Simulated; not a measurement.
# As4Cd2Zn2, PBE: a self-consistent calculation at fixed positions

Program: an electronic-structure code (development build), plane waves with its own PAW datasets. The cell is a known structure type with other elements put in, then strained and with its atoms displaced. It was generated, and needn't be a real material.

## Input

Lengths are in Å, energies in eV and positions fractional. Keys for the starting density, mixing and convergence are left out.

```yaml
crystal:
  lattice:
    - [0.012212, 5.890222, -0.025974]
    - [5.892259, 0.012212, -0.019862]
    - [2.971765, 2.976756, -5.846003]
  atoms:
    - { symbol: As, position: [0.345369, 0.373699, 0.768762] }
    - { symbol: As, position: [0.630487, 0.120293, 0.229344] }
    - { symbol: As, position: [0.864992, 0.884014, 0.756536] }
    - { symbol: As, position: [0.144926, 0.629281, 0.255497] }
    - { symbol: Cd, position: [0.502607, 0.544276, 0.981886] }
    - { symbol: Cd, position: [0.263066, 0.750236, 0.49685] }
    - { symbol: Zn, position: [0.979585, 0.978847, 0.990895] }
    - { symbol: Zn, position: [0.751006, 0.284997, 0.472475] }
kpoints:
  mp_grid: { grid: [4, 4, 3], shift: [0.5, 0.5, 0.0] }
magnetization:
  spin_polarized: false
scf:
  occupations: { method: fermi_dirac }
  lower_state_search: "off"
hamiltonian:
  pseudopotentials: { kind: paw }
  xc: pbe
basis:
  ecutwfc: 420
```

## Result

- Free energy: -42569.5645 eV per cell, -5321.1956 eV per atom (its zero depends on the PAW datasets)
- Energy extrapolated to zero smearing: -42569.4805 eV per cell
- Valence electrons: 124
- k-points at the start of the run: 24
- Spin: not polarised

Electrons near each atom are the smooth valence density's integral over a sphere (radii in Å: As 1.40, Cd 1.40, Zn 1.40). The spheres may overlap, only waves up to 11 Å⁻¹ are summed, and the values aren't ionic charges.

| Atom | Electrons |
|---|---|
| As 1 | 13.99 |
| As 2 | 14.00 |
| As 3 | 14.12 |
| As 4 | 14.09 |
| Cd 5 | 19.01 |
| Cd 6 | 18.99 |
| Zn 7 | 11.36 |
| Zn 8 | 11.11 |

Long-wave Fourier components of the smooth valence density, as its integral over the cell times exp(-iG·r), in electrons:

| h k l | d, Å | Re | Im |
|---|---|---|---|
| 0 0 1 | 5.823 | 3.41 | 0.46 |
| 1 0 1 | 5.275 | -5.96 | 10.0 |
| 0 1 1 | 5.272 | -3.97 | -4.03 |
| 0 1 0 | 5.243 | -7.37 | 13.1 |
| 1 0 0 | 5.237 | -7.84 | -6.86 |
| 1 1 1 | 4.174 | -0.95 | 0.49 |
| 1 -1 0 | 4.157 | -0.44 | 8.78 |
| 1 1 2 | 3.410 | 45.2 | -39.9 |
| 1 -1 1 | 3.386 | 44.3 | 51.3 |
| 1 -1 -1 | 3.381 | 48.6 | -41.8 |
| 1 1 0 | 3.375 | 45.0 | 37.7 |
| 1 0 2 | 3.254 | -5.59 | -3.77 |
| 0 1 2 | 3.252 | -7.11 | 4.41 |
| 0 1 -1 | 3.232 | -1.47 | -1.91 |

This state isn't known to be the ground state.
